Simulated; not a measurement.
# F6AuO2, r2SCAN: a self-consistent calculation at fixed positions

Program: an electronic-structure code (development build), plane waves with its own PAW datasets. The cell is strained, with displaced atoms. It was generated, and needn't be a real material.

## Input

Lengths are in Å, energies in eV and positions fractional. Keys for the starting density, mixing and convergence are left out.

```yaml
crystal:
  lattice:
    - [5.043229, 0.001347, 6.7e-05]
    - [-1.063945, 4.897174, -0.00061]
    - [-0.056756, -1.024793, 4.930242]
  atoms:
    - { symbol: F, position: [0.308204, 0.952647, 0.201723] }
    - { symbol: F, position: [0.700898, 0.050038, 0.795235] }
    - { symbol: Au, position: [0.001723, 0.003186, 0.002251] }
    - { symbol: F, position: [0.223342, 0.315258, 0.912242] }
    - { symbol: F, position: [0.775997, 0.677216, 0.085797] }
    - { symbol: O, position: [0.458434, 0.570332, 0.443568] }
    - { symbol: O, position: [0.540262, 0.425857, 0.556966] }
    - { symbol: F, position: [0.0825, 0.758933, 0.676701] }
    - { symbol: F, position: [0.913666, 0.236473, 0.319711] }
kpoints:
  mp_grid: { grid: [4, 4, 4], shift: [0.0, 0.0, 0.0] }
magnetization:
  spin_polarized: false
scf:
  occupations: { method: fermi_dirac }
  lower_state_search: "off"
hamiltonian:
  pseudopotentials: { kind: paw }
  xc: r2scan
basis:
  ecutwfc: 500
```

## Result

- Free energy: -19142.7739 eV per cell, -2126.9749 eV per atom (its zero depends on the PAW datasets)
- Energy extrapolated to zero smearing: -19142.6669 eV per cell
- Valence electrons: 73
- k-points at the start of the run: 36
- Spin: not polarised

Electrons near each atom are the smooth valence density's integral over a sphere (radii in Å: F 0.96, Au 1.40, O 0.95). The spheres may overlap, only waves up to 11 Å⁻¹ are summed, and the values aren't ionic charges.

| Atom | Electrons |
|---|---|
| F 1 | 6.67 |
| F 2 | 6.68 |
| Au 3 | 18.72 |
| F 4 | 6.71 |
| F 5 | 6.67 |
| O 6 | 5.97 |
| O 7 | 5.97 |
| F 8 | 6.65 |
| F 9 | 6.67 |

Long-wave Fourier components of the smooth valence density, as the integral over the cell of the density times exp(-iG·r), in electrons:

| h k l | d, Å | Re | Im |
|---|---|---|---|
| 0 0 1 | 4.930 | 14.8 | -0.15 |
| 1 0 0 | 4.921 | 14.3 | 0.06 |
| 0 1 0 | 4.795 | 13.7 | -0.60 |
| 1 -1 0 | 3.885 | 17.8 | 0.00 |
| 0 1 -1 | 3.852 | 20.0 | -0.13 |
| 1 0 -1 | 3.583 | 17.2 | -0.26 |
| 1 0 1 | 3.390 | 16.4 | 0.02 |
| 1 -1 1 | 3.249 | 13.3 | 0.12 |
| 0 1 1 | 3.133 | 17.2 | -0.54 |
| 1 1 0 | 3.111 | 15.0 | -0.33 |
| 1 -1 -1 | 2.886 | 13.8 | -0.09 |
| 1 1 -1 | 2.855 | 12.1 | -0.83 |
| 0 0 2 | 2.465 | 5.14 | -0.51 |
| 2 0 0 | 2.461 | 3.58 | 0.35 |

This state isn't known to be the ground state.
